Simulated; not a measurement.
# YIr2SiGa, PBEsol with spin-orbit coupling: a self-consistent calculation at fixed positions

Program: an electronic-structure code (development build), plane waves with its own PAW datasets. The cell is a crystal's, with a point defect. It was generated, and needn't be a real material.

## Input

Lengths are in Å, energies in eV and positions fractional. Keys for the starting density, mixing and convergence are left out.

```yaml
crystal:
  lattice:
    - [0.00365, 4.171115, -0.001972]
    - [4.164018, 0.00365, 0.001058]
    - [2.08254, 2.089794, -5.10071]
  atoms:
    - { symbol: "Y", position: [0.969476, 0.956843, 0.028724] }
    - { symbol: Ir, position: [0.761612, 0.269114, 0.475275] }
    - { symbol: Ir, position: [0.180108, 0.751996, 0.51888] }
    - { symbol: Si, position: [0.379548, 0.4127, 0.240904] }
    - { symbol: Ga, position: [0.613832, 0.615266, 0.787353] }
kpoints:
  mp_grid: { grid: [5, 5, 4], shift: [0.0, 0.5, 0.0] }
magnetization:
  noncollinear: true
  spin_orbit: true
scf:
  occupations: { method: methfessel_paxton, width: 0.0107 }
hamiltonian:
  pseudopotentials: { kind: paw_fr }
  xc: pbesol
basis:
  ecutwfc: 420
```

## Result

- Free energy: -31824.6201 eV per cell, -6364.9240 eV per atom (its zero depends on the PAW datasets)
- Energy extrapolated to zero smearing: -31824.6201 eV per cell
- Valence electrons: 62
- k-points at the start of the run: 51
- Spin: spinor wavefunctions, with every site's spin moment under 0.01 μB

Electrons near each atom are the smooth valence density's integral over a sphere (radii in Å: Y 1.40, Ir 1.40, Si 1.40, Ga 1.40). The spheres may overlap, only waves up to 11 Å⁻¹ are summed, and the values aren't ionic charges.

| Atom | Electrons |
|---|---|
| Y 1 | 8.85 |
| Ir 2 | 16.09 |
| Ir 3 | 16.08 |
| Si 4 | 3.90 |
| Ga 5 | 12.72 |

Long-wave Fourier components of the smooth valence density, as its integral over the cell times exp(-iG·r), in electrons:

| h k l | d, Å | Re | Im |
|---|---|---|---|
| 0 0 1 | 5.100 | -17.0 | 6.36 |
| 1 0 1 | 3.862 | -5.80 | -5.20 |
| 1 0 0 | 3.860 | 3.61 | 7.87 |
| 0 1 0 | 3.856 | -4.15 | 7.76 |
| 0 1 1 | 3.854 | -4.81 | -3.65 |
| 1 1 1 | 2.950 | -4.23 | -2.35 |
| 1 -1 0 | 2.944 | -3.44 | -4.87 |
| 1 0 2 | 2.637 | 7.59 | -8.12 |
| 0 1 -1 | 2.634 | 11.5 | 8.49 |
| 1 0 -1 | 2.634 | 1.86 | 7.47 |
| 0 1 2 | 2.633 | 11.8 | -7.90 |
| 1 1 2 | 2.554 | 23.2 | 10.2 |
| 1 1 0 | 2.553 | 20.6 | -3.90 |
| 1 -1 1 | 2.551 | 22.0 | 10.8 |

This state isn't known to be the ground state.
